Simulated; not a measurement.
# Sb4Yb2Mg4, PBE: a self-consistent calculation at fixed positions

Program: an electronic-structure code (development build), plane waves with its own PAW datasets. The cell matches entry 7222677 of the Crystallography Open Database, at 0.972 times its volume per atom.

## Input

Lengths are in Å, energies in eV and positions fractional. Keys for the starting density, mixing and convergence are left out.

```yaml
crystal:
  lattice:
    - [2.30288999, 3.98872433, 0.0]
    - [-2.30288999, 3.98872433, 7.46829701]
    - [4.60577999, 0.0, 7.46829701]
  atoms:
    - { symbol: Sb, position: [0.377355, 0.955945, 0.289345] }
    - { symbol: Sb, position: [0.877355, 0.455945, 0.789345] }
    - { symbol: Sb, position: [0.122645, 0.544055, 0.210655] }
    - { symbol: Sb, position: [0.622645, 0.044055, 0.710655] }
    - { symbol: Yb, position: [0.0, 0.0, 0.0] }
    - { symbol: Yb, position: [0.5, 0.5, 0.5] }
    - { symbol: Mg, position: [0.18415, 0.14915, 0.48255] }
    - { symbol: Mg, position: [0.68415, 0.64915, 0.98255] }
    - { symbol: Mg, position: [0.31585, 0.35085, 0.01745] }
    - { symbol: Mg, position: [0.81585, 0.85085, 0.51745] }
kpoints:
  mp_grid: { grid: [4, 3, 3], shift: [0.0, 0.0, 0.0] }
magnetization:
  spin_polarized: true
scf:
  occupations: { method: fermi_dirac, width: 0.064 }
hamiltonian:
  pseudopotentials: { kind: paw }
  xc: pbe
basis:
  ecutwfc: 420
```

## Result

- Free energy: -61229.8842 eV per cell, -6122.9884 eV per atom (its zero depends on the PAW datasets)
- Energy extrapolated to zero smearing: -61229.8586 eV per cell
- Valence electrons: 148
- k-points at the start of the run: 19
- Spin: collinear, with every site's spin moment under 0.01 μB

Electrons near each atom are the smooth valence density's integral over a sphere (radii in Å: Sb 1.40, Yb 1.40, Mg 1.40). The spheres may overlap, only waves up to 11 Å⁻¹ are summed, and the values aren't ionic charges.

| Atom | Electrons |
|---|---|
| Sb 1 | 13.30 |
| Sb 2 | 13.30 |
| Sb 3 | 13.30 |
| Sb 4 | 13.30 |
| Yb 5 | 22.02 |
| Yb 6 | 22.02 |
| Mg 7 | 8.94 |
| Mg 8 | 8.94 |
| Mg 9 | 8.94 |
| Mg 10 | 8.94 |

Long-wave Fourier components of the smooth valence density, as its integral over the cell times exp(-iG·r), in electrons:

| h k l | d, Å | Re | Im |
|---|---|---|---|
| 0 1 1 | 7.468 | 21.0 | 0.00 |
| 1 1 0 | 3.989 | 0.06 | 0.00 |
| 1 0 1 | 3.989 | 0.07 | 0.00 |
| 0 2 2 | 3.734 | -7.84 | 0.00 |
| 1 0 -1 | 3.518 | 61.1 | 0.00 |
| 1 1 2 | 3.518 | 61.1 | 0.00 |
| 1 2 1 | 3.518 | 29.7 | 0.00 |
| 1 -1 0 | 3.518 | 29.7 | 0.00 |
| 0 0 2 | 3.518 | 29.7 | 0.00 |
| 0 2 0 | 3.518 | 61.1 | 0.00 |
| 1 2 3 | 2.726 | 73.4 | 0.00 |
| 1 -1 -2 | 2.726 | 73.4 | 0.00 |
| 1 3 2 | 2.726 | 23.5 | 0.00 |
| 1 -2 -1 | 2.726 | 23.5 | 0.00 |

This state isn't known to be the ground state.
